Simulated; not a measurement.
# I2Pd4Al, a composed functional: a self-consistent calculation at fixed positions

Program: an electronic-structure code (development build), plane waves with its own PAW datasets. The cell is a crystal's, with a point defect. It was generated, and needn't be a real material.

## Input

Lengths are in Å, energies in eV and positions fractional. Keys for the starting density, mixing and convergence are left out.

```yaml
crystal:
  lattice:
    - [0.005167, 4.148446, 0.005973]
    - [4.081028, 0.005167, -0.05847]
    - [2.184216, 2.062391, -9.861862]
  atoms:
    - { symbol: I, position: [0.198566, 0.161077, 0.648565] }
    - { symbol: I, position: [0.885949, 0.776297, 0.377841] }
    - { symbol: Pd, position: [0.582317, 0.13904, 0.81918] }
    - { symbol: Pd, position: [0.116578, 0.588584, 0.82647] }
    - { symbol: Pd, position: [0.375103, 0.893759, 0.156344] }
    - { symbol: Pd, position: [0.940282, 0.425608, 0.166309] }
    - { symbol: Al, position: [0.504316, 0.481224, 0.994432] }
kpoints:
  mp_grid: { grid: [5, 5, 2], shift: [0.0, 0.0, 0.5] }
magnetization:
  spin_polarized: false
scf:
  occupations: { method: fermi_dirac, width: 0.1265 }
  lower_state_search: "off"
hamiltonian:
  pseudopotentials: { kind: paw }
  xc:
    exchange: { pbe: { weight: 1.0, kappa: 0.776, mu: 0.2666 } }
    correlation: pbesol
basis:
  ecutwfc: 420
```

## Result

- Free energy: -43738.9069 eV per cell, -6248.4153 eV per atom (its zero depends on the PAW datasets)
- Energy extrapolated to zero smearing: -43738.7841 eV per cell
- Valence electrons: 109
- k-points at the start of the run: 25
- Spin: not polarised

Electrons near each atom are the smooth valence density's integral over a sphere (radii in Å: I 1.40, Pd 1.40, Al 1.40). The spheres may overlap, only waves up to 11 Å⁻¹ are summed, and the values aren't ionic charges.

| Atom | Electrons |
|---|---|
| I 1 | 15.16 |
| I 2 | 15.07 |
| Pd 3 | 17.34 |
| Pd 4 | 17.33 |
| Pd 5 | 17.26 |
| Pd 6 | 17.20 |
| Al 7 | 2.19 |

Long-wave Fourier components of the smooth valence density, as its integral over the cell times exp(-iG·r), in electrons:

| h k l | d, Å | Re | Im |
|---|---|---|---|
| 0 0 1 | 9.833 | 14.9 | 3.47 |
| 0 0 2 | 4.916 | -33.6 | -2.38 |
| 1 0 0 | 4.061 | 13.5 | -10.8 |
| 1 0 1 | 4.057 | 3.84 | -11.5 |
| 0 1 1 | 4.018 | 13.5 | 0.91 |
| 0 1 0 | 3.972 | 3.05 | 0.64 |
| 1 0 -1 | 3.510 | -20.6 | 4.58 |
| 0 1 2 | 3.509 | -15.8 | -0.54 |
| 1 0 2 | 3.501 | -22.1 | 7.70 |
| 0 1 -1 | 3.420 | -27.1 | -4.68 |
| 0 0 3 | 3.277 | -30.7 | -11.9 |
| 1 1 1 | 2.913 | -23.7 | -0.60 |
| 1 -1 0 | 2.905 | -26.9 | -10.8 |
| 0 1 3 | 2.873 | 19.2 | -2.54 |

This state isn't known to be the ground state.
